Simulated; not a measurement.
# Te2Tm2, PBE: a self-consistent calculation at fixed positions

Program: an electronic-structure code (development build), plane waves with its own PAW datasets. The cell matches entry 1539394 of the Crystallography Open Database, at 0.990 times its volume per atom.

## Input

Lengths are in Å, energies in eV and positions fractional. Keys for the starting density, mixing and convergence are left out.

```yaml
crystal:
  lattice:
    - [3.15793743, 6.31587485, 3.15793743]
    - [3.15793743, 0.0, 3.15793743]
    - [-3.15793743, 0.0, 3.15793743]
  atoms:
    - { symbol: Te, position: [0.0, 0.0, 0.0] }
    - { symbol: Te, position: [0.5, 0.0, 0.5] }
    - { symbol: Tm, position: [0.0, 0.5, 0.5] }
    - { symbol: Tm, position: [0.5, 0.5, 0.0] }
kpoints:
  mp_grid: { grid: [3, 5, 4], shift: [0.5, 0.0, 0.0] }
magnetization:
  spin_polarized: true
scf:
  occupations: { method: fermi_dirac }
hamiltonian:
  pseudopotentials: { kind: paw }
  xc: pbe
basis:
  ecutwfc: 420
```

## Result

- Free energy: -39789.4115 eV per cell, -9947.3529 eV per atom (its zero depends on the PAW datasets)
- Energy extrapolated to zero smearing: -39789.1920 eV per cell
- Valence electrons: 78
- k-points at the start of the run: 24
- Spin: collinear
- Total spin moment of the cell: about 2.3 μB

Electrons near each atom are the smooth valence density's integral over a sphere (radii in Å: Te 1.40, Tm 1.40). The spheres may overlap, only waves up to 11 Å⁻¹ are summed, and the values aren't ionic charges. The spin moments are the program's own, from other spheres that don't overlap.

| Atom | Electrons | Spin moment, μB |
|---|---|---|
| Te 1 | 14.34 | 0.00 |
| Te 2 | 14.34 | 0.00 |
| Tm 3 | 20.81 | 1.16 |
| Tm 4 | 20.81 | 1.16 |

Long-wave Fourier components of the smooth valence density, as its integral over the cell times exp(-iG·r), in electrons:

| h k l | d, Å | Re | Im |
|---|---|---|---|
| 0 1 0 | 3.647 | -12.8 | 0.00 |
| 1 0 1 | 3.647 | -12.8 | 0.00 |
| 1 0 -1 | 3.647 | -12.8 | 0.00 |
| 2 1 0 | 3.647 | -12.8 | 0.00 |
| 1 1 1 | 3.158 | 52.2 | 0.00 |
| 1 1 -1 | 3.158 | 52.2 | 0.00 |
| 2 0 0 | 3.158 | 52.2 | 0.00 |
| 0 0 2 | 2.233 | 39.6 | 0.00 |
| 2 2 0 | 2.233 | 39.6 | 0.00 |
| 1 -1 1 | 2.233 | 39.6 | 0.00 |
| 1 -1 -1 | 2.233 | 39.6 | 0.00 |
| 3 1 1 | 2.233 | 39.6 | 0.00 |
| 3 1 -1 | 2.233 | 39.6 | 0.00 |
| 0 1 2 | 1.904 | -11.3 | 0.00 |

This state isn't known to be the ground state. An open f shell has many self-consistent states, and a run often ends in a higher one.
